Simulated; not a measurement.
# Hg4Sn4Er4, PBE: a self-consistent calculation at fixed positions

Program: an electronic-structure code (development build), plane waves with its own PAW datasets. The cell is a crystal's, with a point defect. It was generated, and needn't be a real material.

## Input

Lengths are in Å, energies in eV and positions fractional. Keys for the starting density, mixing and convergence are left out.

```yaml
crystal:
  lattice:
    - [-3.376832, -0.028144, 3.33594]
    - [3.31562, -6.755696, 3.331017]
    - [3.431981, 6.815767, 3.3348]
  atoms:
    - { symbol: Hg, position: [0.03294, 0.020012, 0.004863] }
    - { symbol: Sn, position: [0.992007, 0.51065, 0.500218] }
    - { symbol: Sn, position: [0.481312, 0.00892, 0.511148] }
    - { symbol: Sn, position: [0.507863, 0.510518, 0.008883] }
    - { symbol: Er, position: [0.024359, 0.242266, 0.748946] }
    - { symbol: Er, position: [0.980142, 0.751596, 0.250165] }
    - { symbol: Er, position: [0.518073, 0.244164, 0.257723] }
    - { symbol: Er, position: [0.508929, 0.764458, 0.759022] }
    - { symbol: Hg, position: [0.986545, 0.112479, 0.371461] }
    - { symbol: Sn, position: [0.987083, 0.614529, 0.852275] }
    - { symbol: Hg, position: [0.498199, 0.114191, 0.881332] }
    - { symbol: Hg, position: [0.482224, 0.628945, 0.362037] }
kpoints:
  mp_grid: { grid: [4, 3, 3], shift: [0.5, 0.5, 0.5] }
magnetization:
  spin_polarized: false
scf:
  occupations: { method: fermi_dirac }
  lower_state_search: "off"
hamiltonian:
  pseudopotentials: { kind: paw }
  xc: pbe
basis:
  ecutwfc: 420
```

## Result

- Free energy: -127698.3597 eV per cell, -10641.5300 eV per atom (its zero depends on the PAW datasets)
- Energy extrapolated to zero smearing: -127697.2469 eV per cell
- Valence electrons: 224
- k-points at the start of the run: 18
- Spin: not polarised

Electrons near each atom are the smooth valence density's integral over a sphere (radii in Å: Hg 1.40, Sn 1.40, Er 1.40). The spheres may overlap, only waves up to 11 Å⁻¹ are summed, and the values aren't ionic charges.

| Atom | Electrons |
|---|---|
| Hg 1 | 18.70 |
| Sn 2 | 12.32 |
| Sn 3 | 12.34 |
| Sn 4 | 12.31 |
| Er 5 | 20.09 |
| Er 6 | 20.11 |
| Er 7 | 20.06 |
| Er 8 | 20.14 |
| Hg 9 | 18.86 |
| Sn 10 | 12.53 |
| Hg 11 | 18.89 |
| Hg 12 | 18.84 |

Long-wave Fourier components of the smooth valence density, as its integral over the cell times exp(-iG·r), in electrons:

| h k l | d, Å | Re | Im |
|---|---|---|---|
| 0 0 1 | 7.819 | 2.26 | -5.10 |
| 0 1 0 | 7.728 | 15.2 | -3.81 |
| 0 1 -1 | 6.785 | 5.53 | -7.78 |
| 1 0 0 | 4.746 | -0.43 | -0.70 |
| 0 1 1 | 4.742 | 11.2 | 0.55 |
| 0 1 -2 | 4.103 | 4.18 | -9.55 |
| 1 0 -1 | 4.088 | -6.22 | 1.02 |
| 0 2 -1 | 4.063 | 12.5 | -0.60 |
| 1 -1 0 | 4.050 | 9.36 | 1.56 |
| 1 1 0 | 4.039 | 3.60 | -9.24 |
| 1 0 1 | 4.027 | 3.47 | -3.83 |
| 1 1 -1 | 3.911 | -27.0 | 52.5 |
| 0 0 2 | 3.910 | -27.2 | 54.1 |
| 1 -1 1 | 3.868 | -18.0 | -49.1 |

This state isn't known to be the ground state.
